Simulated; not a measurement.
# ErPdSbGaTe2, LDA: a self-consistent calculation at fixed positions

Program: an electronic-structure code (development build), plane waves with its own PAW datasets. The cell is a stack of two films. It was generated, and needn't be a real material.

## Input

Lengths are in Å, energies in eV and positions fractional. Keys for the starting density, mixing and convergence are left out.

```yaml
crystal:
  lattice:
    - [6.66822, 0.116452, 0.078574]
    - [0.078194, 4.426382, 0.048762]
    - [0.076336, 0.070551, 6.45985]
  atoms:
    - { symbol: Er, position: [0.516377, 0.905933, 0.195775], spin: 3.0 }
    - { symbol: Pd, position: [0.269479, 0.385769, 0.156406], spin: 1.0 }
    - { symbol: Sb, position: [0.000755, 0.900368, 0.165439], spin: 0.0 }
    - { symbol: Ga, position: [0.940001, 0.748903, 0.457233], spin: 0.0 }
    - { symbol: Te, position: [0.230464, 0.233625, 0.631142], spin: 0.0 }
    - { symbol: Te, position: [0.716371, 0.726889, 0.84536], spin: 0.0 }
kpoints:
  mp_grid: { grid: [3, 4, 3], shift: [0.0, 0.0, 0.5] }
magnetization:
  spin_polarized: true
scf:
  occupations: { method: fermi_dirac }
hamiltonian:
  pseudopotentials: { kind: paw }
  xc: lda
basis:
  ecutwfc: 420
```

## Result

- Free energy: -42402.0266 eV per cell, -7067.0044 eV per atom (its zero depends on the PAW datasets)
- Energy extrapolated to zero smearing: -42401.8030 eV per cell
- Valence electrons: 100
- k-points at the start of the run: 19
- Spin: collinear
- Total spin moment of the cell: about 2.4 μB

Electrons near each atom are the smooth valence density's integral over a sphere (radii in Å: Er 1.40, Pd 1.40, Sb 1.40, Ga 1.40, Te 1.40). The spheres may overlap, only waves up to 11 Å⁻¹ are summed, and the values aren't ionic charges. The spin moments are the program's own, from other spheres that don't overlap.

| Atom | Electrons | Spin moment, μB |
|---|---|---|
| Er 1 | 20.04 | 2.39 |
| Pd 2 | 17.21 | 0.01 |
| Sb 3 | 13.52 | 0.00 |
| Ga 4 | 12.40 | 0.00 |
| Te 5 | 13.93 | 0.00 |
| Te 6 | 14.10 | 0.01 |

Long-wave Fourier components of the smooth valence density, as its integral over the cell times exp(-iG·r), in electrons:

| h k l | d, Å | Re | Im |
|---|---|---|---|
| 1 0 0 | 6.664 | 1.34 | -10.2 |
| 0 0 1 | 6.457 | 9.32 | -24.5 |
| 1 0 1 | 4.692 | -24.0 | 8.44 |
| 1 0 -1 | 4.585 | -2.81 | -0.54 |
| 0 1 0 | 4.424 | 12.2 | 17.4 |
| 1 1 0 | 3.746 | -38.5 | 12.6 |
| 0 1 1 | 3.686 | 9.70 | -6.84 |
| 1 -1 0 | 3.628 | 30.9 | 4.87 |
| 0 1 -1 | 3.614 | -6.54 | 17.0 |
| 2 0 0 | 3.332 | 0.26 | -0.27 |
| 1 1 1 | 3.285 | 13.8 | -5.04 |
| 0 0 2 | 3.229 | -17.5 | -25.0 |
| 1 1 -1 | 3.197 | -13.1 | -0.87 |
| 1 -1 -1 | 3.170 | -7.53 | 2.52 |

This state isn't known to be the ground state. An open f shell has many self-consistent states, and a run often ends in a higher one.
